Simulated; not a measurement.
# RbTbS2, PBE +U: a self-consistent calculation at fixed positions

Program: an electronic-structure code (development build), plane waves with its own PAW datasets. The cell is a known structure type with other elements put in, then strained and with its atoms displaced. It was generated, and needn't be a real material.

## Input

Lengths are in Å, energies in eV and positions fractional. Keys for the starting density, mixing and convergence are left out.

```yaml
crystal:
  lattice:
    - [4.050398, -0.026045, 0.00235]
    - [-2.047755, 3.597808, 0.030878]
    - [-2.028344, 1.27683, 7.637116]
  atoms:
    - { symbol: Rb, position: [0.029836, 0.041096, 0.997829] }
    - { symbol: Tb, position: [0.516633, 0.513432, 0.506149] }
    - { symbol: S, position: [0.205053, 0.743798, 0.675479] }
    - { symbol: S, position: [0.771827, 0.252214, 0.286095] }
kpoints:
  mp_grid: { grid: [5, 5, 3], shift: [0.5, 0.0, 0.5] }
magnetization:
  spin_polarized: false
scf:
  occupations: { method: fermi_dirac }
hamiltonian:
  pseudopotentials: { kind: paw }
  xc: pbe
  hubbard:
    projectors: all-electron-ortho-atomic
    sites: [{ species: Tb, l: f, u_eff: 2.31 }]
basis:
  ecutwfc: 420
```

## Result

- Free energy: -15015.9033 eV per cell, -3753.9758 eV per atom (its zero depends on the PAW datasets)
- Energy extrapolated to zero smearing: -15015.8923 eV per cell
- Valence electrons: 40
- k-points at the start of the run: 38
- Spin: not polarised

Electrons near each atom are the smooth valence density's integral over a sphere (radii in Å: Rb 1.40, Tb 1.40, S 1.32). The spheres may overlap, only waves up to 11 Å⁻¹ are summed, and the values aren't ionic charges.

| Atom | Electrons |
|---|---|
| Rb 1 | 7.49 |
| Tb 2 | 16.76 |
| S 3 | 5.44 |
| S 4 | 5.31 |

Eigenvalues of the Hubbard occupation matrices (for one spin):

- Tb 2 4f: 0.02 0.05 0.09 1.00 1.00 1.00 1.00

Long-wave Fourier components of the smooth valence density, as its integral over the cell times exp(-iG·r), in electrons:

| h k l | d, Å | Re | Im |
|---|---|---|---|
| 0 0 1 | 7.627 | -13.1 | 0.27 |
| 0 0 2 | 3.813 | 13.2 | -2.28 |
| 0 1 0 | 3.531 | -8.17 | -0.18 |
| 1 -1 -1 | 3.508 | -6.69 | -0.01 |
| 1 0 0 | 3.472 | -6.37 | 0.50 |
| 0 1 1 | 3.438 | 11.2 | -3.59 |
| 1 -1 0 | 3.379 | 11.0 | -0.29 |
| 1 0 -1 | 3.344 | 10.8 | -1.48 |
| 1 -1 -2 | 3.024 | 20.5 | -0.04 |
| 0 1 -1 | 3.013 | 20.8 | -2.23 |
| 1 0 1 | 3.003 | 20.1 | -1.45 |
| 0 1 2 | 2.847 | -4.05 | 1.74 |
| 1 -1 1 | 2.792 | -4.81 | 1.39 |
| 1 0 -2 | 2.770 | -5.09 | -0.85 |

This state isn't known to be the ground state.
